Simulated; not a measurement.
# ReO6YSr2, ωPBEh: a self-consistent calculation at fixed positions

Program: an electronic-structure code (development build), plane waves with its own PAW datasets. The cell matches entry 1534232 of the Crystallography Open Database, at 1.028 times its volume per atom.

## Input

Lengths are in Å, energies in eV and positions fractional. Keys for the starting density, mixing and convergence are left out.

```yaml
crystal:
  lattice:
    - [0.0, 4.136422, 4.136422]
    - [4.136422, 0.0, 4.136422]
    - [4.136422, 4.136422, 0.0]
  atoms:
    - { symbol: Re, position: [0.0, 0.0, 0.0] }
    - { symbol: O, position: [0.75, 0.25, 0.25] }
    - { symbol: O, position: [0.25, 0.75, 0.25] }
    - { symbol: O, position: [0.25, 0.75, 0.75] }
    - { symbol: O, position: [0.75, 0.25, 0.75] }
    - { symbol: O, position: [0.25, 0.25, 0.75] }
    - { symbol: O, position: [0.75, 0.75, 0.25] }
    - { symbol: "Y", position: [0.5, 0.5, 0.5] }
    - { symbol: Sr, position: [0.25, 0.25, 0.25] }
    - { symbol: Sr, position: [0.75, 0.75, 0.75] }
kpoints:
  mp_grid: { grid: [2, 2, 2], shift: [0, 0, 0] }
magnetization:
  spin_polarized: false
scf:
  occupations: { method: cold, width: 0.0499 }
hamiltonian:
  pseudopotentials: { kind: paw }
  xc: wpbeh
basis:
  ecutwfc: 420
```

## Result

The hybrid ran on the mesh above. Its free energy and density were then corrected to a 4×4×4 mesh, by adding the change that a PBE run showed between the two meshes.

- Free energy: -25214.4519 eV per cell, -2521.4452 eV per atom (its zero depends on the PAW datasets)
- Valence electrons: 82
- k-points at the start of the run: 3
- Spin: not polarised

Electrons near each atom are the smooth valence density's integral over a sphere (radii in Å: Re 1.40, O 0.95, Y 1.40, Sr 1.40). The spheres may overlap, only waves up to 11 Å⁻¹ are summed, and the values aren't ionic charges.

| Atom | Electrons |
|---|---|
| Re 1 | 13.64 |
| O 2 | 5.72 |
| O 3 | 5.72 |
| O 4 | 5.72 |
| O 5 | 5.72 |
| O 6 | 5.72 |
| O 7 | 5.72 |
| Y 8 | 9.82 |
| Sr 9 | 7.93 |
| Sr 10 | 7.93 |

Long-wave Fourier components of the smooth valence density, as its integral over the cell times exp(-iG·r), in electrons:

| h k l | d, Å | Re | Im |
|---|---|---|---|
| 0 0 1 | 4.776 | 3.39 | 0.00 |
| 0 1 0 | 4.776 | 3.39 | 0.00 |
| 1 0 0 | 4.776 | 3.39 | 0.00 |
| 1 1 1 | 4.776 | 3.39 | 0.00 |
| 0 1 1 | 4.136 | 15.6 | 0.00 |
| 1 0 1 | 4.136 | 15.6 | 0.00 |
| 1 1 0 | 4.136 | 15.6 | 0.00 |
| 0 1 -1 | 2.925 | 12.9 | 0.00 |
| 1 0 -1 | 2.925 | 12.9 | 0.00 |
| 1 1 2 | 2.925 | 12.9 | 0.00 |
| 1 2 1 | 2.925 | 12.9 | 0.00 |
| 1 -1 0 | 2.925 | 12.9 | 0.00 |
| 2 1 1 | 2.925 | 12.9 | 0.00 |
| 0 1 2 | 2.494 | 2.19 | 0.00 |

This state isn't known to be the ground state.
